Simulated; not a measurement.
# Ni2O8W2F, PBE: a self-consistent calculation at fixed positions

Program: an electronic-structure code (development build), plane waves with its own PAW datasets. The cell is a crystal's, with a point defect. It was generated, and needn't be a real material.

## Input

Lengths are in Å, energies in eV and positions fractional. Keys for the starting density, mixing and convergence are left out.

```yaml
crystal:
  lattice:
    - [4.676525, -0.079829, -0.140281]
    - [-0.098252, 5.883939, -0.071469]
    - [-0.152277, -0.061907, 5.148619]
  atoms:
    - { symbol: Ni, position: [0.501515, 0.664752, 0.241012] }
    - { symbol: Ni, position: [0.513673, 0.337842, 0.761847] }
    - { symbol: O, position: [0.203969, 0.111388, 0.901752] }
    - { symbol: O, position: [0.790049, 0.096195, 0.577742] }
    - { symbol: O, position: [0.777359, 0.882046, 0.071739] }
    - { symbol: O, position: [0.231811, 0.886417, 0.393056] }
    - { symbol: O, position: [0.266149, 0.369807, 0.398139] }
    - { symbol: O, position: [0.743818, 0.380271, 0.11327] }
    - { symbol: O, position: [0.731382, 0.6128, 0.595551] }
    - { symbol: O, position: [0.272216, 0.625338, 0.896159] }
    - { symbol: W, position: [0.009032, 0.181962, 0.260425] }
    - { symbol: W, position: [0.99991, 0.826772, 0.750784] }
    - { symbol: F, position: [0.499917, 0.036719, 0.023771] }
kpoints:
  mp_grid: { grid: [4, 3, 4], shift: [0.5, 0.5, 0.0] }
magnetization:
  spin_polarized: false
scf:
  occupations: { method: fermi_dirac }
  lower_state_search: "off"
hamiltonian:
  pseudopotentials: { kind: paw }
  xc: pbe
basis:
  ecutwfc: 420
```

## Result

- Free energy: -37787.9526 eV per cell, -2906.7656 eV per atom (its zero depends on the PAW datasets)
- Energy extrapolated to zero smearing: -37787.7817 eV per cell
- Valence electrons: 119
- k-points at the start of the run: 24
- Spin: not polarised

Electrons near each atom are the smooth valence density's integral over a sphere (radii in Å: Ni 1.38, O 0.95, W 1.40, F 0.96). The spheres may overlap, only waves up to 11 Å⁻¹ are summed, and the values aren't ionic charges.

| Atom | Electrons |
|---|---|
| Ni 1 | 17.56 |
| Ni 2 | 17.42 |
| O 3 | 5.74 |
| O 4 | 5.67 |
| O 5 | 5.71 |
| O 6 | 5.61 |
| O 7 | 5.81 |
| O 8 | 5.69 |
| O 9 | 5.67 |
| O 10 | 5.66 |
| W 11 | 13.25 |
| W 12 | 12.92 |
| F 13 | 6.75 |

Long-wave Fourier components of the smooth valence density, as its integral over the cell times exp(-iG·r), in electrons:

| h k l | d, Å | Re | Im |
|---|---|---|---|
| 0 1 0 | 5.880 | 0.32 | -1.20 |
| 0 0 1 | 5.141 | 7.42 | -1.43 |
| 1 0 0 | 4.668 | -15.0 | 1.01 |
| 0 1 -1 | 3.920 | -2.92 | 0.18 |
| 0 1 1 | 3.822 | 11.8 | -0.47 |
| 1 -1 0 | 3.720 | 21.3 | -1.23 |
| 1 1 0 | 3.596 | 21.5 | -1.31 |
| 1 0 -1 | 3.564 | -5.86 | -1.24 |
| 1 0 1 | 3.357 | -8.85 | 1.26 |
| 1 -1 -1 | 3.060 | -38.6 | -3.00 |
| 1 1 -1 | 3.036 | 30.7 | -0.98 |
| 1 -1 1 | 2.969 | 28.1 | -0.31 |
| 0 2 0 | 2.940 | -12.4 | -1.27 |
| 1 1 1 | 2.864 | -36.5 | 4.39 |

This state isn't known to be the ground state.
